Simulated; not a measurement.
# Rh2Sn4, a composed functional: a self-consistent calculation at fixed positions

Program: an electronic-structure code (development build), plane waves with its own PAW datasets. The cell is strained, with displaced atoms. It was generated, and needn't be a real material.

## Input

Lengths are in Å, energies in eV and positions fractional. Keys for the starting density, mixing and convergence are left out.

```yaml
crystal:
  lattice:
    - [-3.235952, 3.239202, 2.838134]
    - [3.191231, -3.227275, 2.773907]
    - [3.234807, 3.22613, -2.824611]
  atoms:
    - { symbol: Rh, position: [0.271574, 0.267061, 0.014979] }
    - { symbol: Rh, position: [0.807353, 0.759086, 0.038492] }
    - { symbol: Sn, position: [0.636999, 0.158526, 0.838386] }
    - { symbol: Sn, position: [0.142232, 0.309407, 0.527871] }
    - { symbol: Sn, position: [0.328207, 0.816626, 0.190196] }
    - { symbol: Sn, position: [0.844636, 0.6102, 0.497664] }
kpoints:
  mp_grid: { grid: [4, 4, 4], shift: [0.5, 0.5, 0.5] }
magnetization:
  spin_polarized: false
scf:
  occupations: { method: fermi_dirac }
  lower_state_search: "off"
hamiltonian:
  pseudopotentials: { kind: paw }
  xc:
    exchange: { pbe: { weight: 1.0, kappa: 0.522, mu: 0.1147 } }
    correlation: pbesol
basis:
  ecutwfc: 420
```

## Result

- Free energy: -36418.1204 eV per cell, -6069.6867 eV per atom (its zero depends on the PAW datasets)
- Energy extrapolated to zero smearing: -36418.0916 eV per cell
- Valence electrons: 90
- k-points at the start of the run: 32
- Spin: not polarised

Electrons near each atom are the smooth valence density's integral over a sphere (radii in Å: Rh 1.40, Sn 1.40). The spheres may overlap, only waves up to 11 Å⁻¹ are summed, and the values aren't ionic charges.

| Atom | Electrons |
|---|---|
| Rh 1 | 16.42 |
| Rh 2 | 16.43 |
| Sn 3 | 12.35 |
| Sn 4 | 12.37 |
| Sn 5 | 12.38 |
| Sn 6 | 12.34 |

Long-wave Fourier components of the smooth valence density, as the integral over the cell of the density times exp(-iG·r), in electrons:

| h k l | d, Å | Re | Im |
|---|---|---|---|
| 1 -1 0 | 4.558 | 12.0 | -6.55 |
| 0 0 1 | 4.557 | 15.4 | -3.76 |
| 1 0 -1 | 4.260 | -2.86 | 0.22 |
| 1 0 0 | 4.247 | 3.58 | -1.50 |
| 0 1 -1 | 4.229 | -4.43 | 1.20 |
| 0 1 0 | 4.194 | -2.56 | -2.17 |
| 1 -1 1 | 3.233 | 8.46 | -5.05 |
| 1 -1 -1 | 3.213 | 9.85 | -0.61 |
| 1 1 -1 | 2.806 | 8.97 | 13.1 |
| 2 -1 0 | 2.579 | 26.4 | -2.86 |
| 2 -1 -1 | 2.577 | -15.0 | -0.90 |
| 1 0 -2 | 2.573 | 22.9 | 6.02 |
| 0 1 -2 | 2.571 | -22.0 | -6.74 |
| 1 0 1 | 2.564 | -17.9 | -1.39 |

This state isn't known to be the ground state.
